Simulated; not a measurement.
# K2Bi2Te4, PBE: a self-consistent calculation at fixed positions

Program: an electronic-structure code (development build), plane waves with its own PAW datasets. The cell is a known structure type with other elements put in, then strained and with its atoms displaced. It was generated, and needn't be a real material.

## Input

Lengths are in Å, energies in eV and positions fractional. Keys for the starting density, mixing and convergence are left out.

```yaml
crystal:
  lattice:
    - [-4.499963, 4.499211, 3.924379]
    - [4.503092, -4.519103, 3.950756]
    - [4.500436, 4.519575, -3.947171]
  atoms:
    - { symbol: K, position: [0.29211, 0.273028, 0.016722] }
    - { symbol: K, position: [0.722424, 0.725886, 0.98227] }
    - { symbol: Bi, position: [0.743033, 0.268487, 0.507042] }
    - { symbol: Bi, position: [0.258894, 0.734536, 0.49502] }
    - { symbol: Te, position: [0.697026, 0.198853, 0.896863] }
    - { symbol: Te, position: [0.174253, 0.329372, 0.492366] }
    - { symbol: Te, position: [0.315139, 0.849099, 0.143892] }
    - { symbol: Te, position: [0.793639, 0.698763, 0.509939] }
kpoints:
  mp_grid: { grid: [3, 3, 3], shift: [0.0, 0.0, 0.5] }
magnetization:
  spin_polarized: false
scf:
  occupations: { method: fermi_dirac }
  lower_state_search: "off"
hamiltonian:
  pseudopotentials: { kind: paw }
  xc: pbe
basis:
  ecutwfc: 420
```

## Result

- Free energy: -55792.2664 eV per cell, -6974.0333 eV per atom (its zero depends on the PAW datasets)
- Energy extrapolated to zero smearing: -55792.2557 eV per cell
- Valence electrons: 112
- k-points at the start of the run: 14
- Spin: not polarised

Electrons near each atom are the smooth valence density's integral over a sphere (radii in Å: K 1.40, Bi 1.40, Te 1.40). The spheres may overlap, only waves up to 11 Å⁻¹ are summed, and the values aren't ionic charges.

| Atom | Electrons |
|---|---|
| K 1 | 7.81 |
| K 2 | 7.80 |
| Bi 3 | 12.67 |
| Bi 4 | 12.69 |
| Te 5 | 14.03 |
| Te 6 | 14.11 |
| Te 7 | 14.07 |
| Te 8 | 14.03 |

Long-wave Fourier components of the smooth valence density, as the integral over the cell of the density times exp(-iG·r), in electrons:

| h k l | d, Å | Re | Im |
|---|---|---|---|
| 0 0 1 | 6.372 | -18.3 | -2.12 |
| 1 -1 0 | 6.372 | -18.1 | -0.28 |
| 0 1 -1 | 5.947 | 5.19 | -0.88 |
| 0 1 0 | 5.930 | -3.35 | -0.88 |
| 1 0 -1 | 5.925 | 2.72 | 0.13 |
| 1 0 0 | 5.917 | -4.39 | 1.59 |
| 1 -1 1 | 4.509 | -1.09 | -3.33 |
| 1 -1 -1 | 4.502 | 0.96 | -7.76 |
| 1 1 -1 | 3.938 | 14.1 | -0.23 |
| 1 -2 1 | 3.596 | 20.5 | 6.11 |
| 0 1 -2 | 3.595 | -29.6 | -1.26 |
| 1 -2 0 | 3.590 | -26.9 | -8.49 |
| 1 0 -2 | 3.588 | 22.9 | 4.95 |
| 0 1 1 | 3.584 | 27.0 | -6.44 |

This state isn't known to be the ground state.
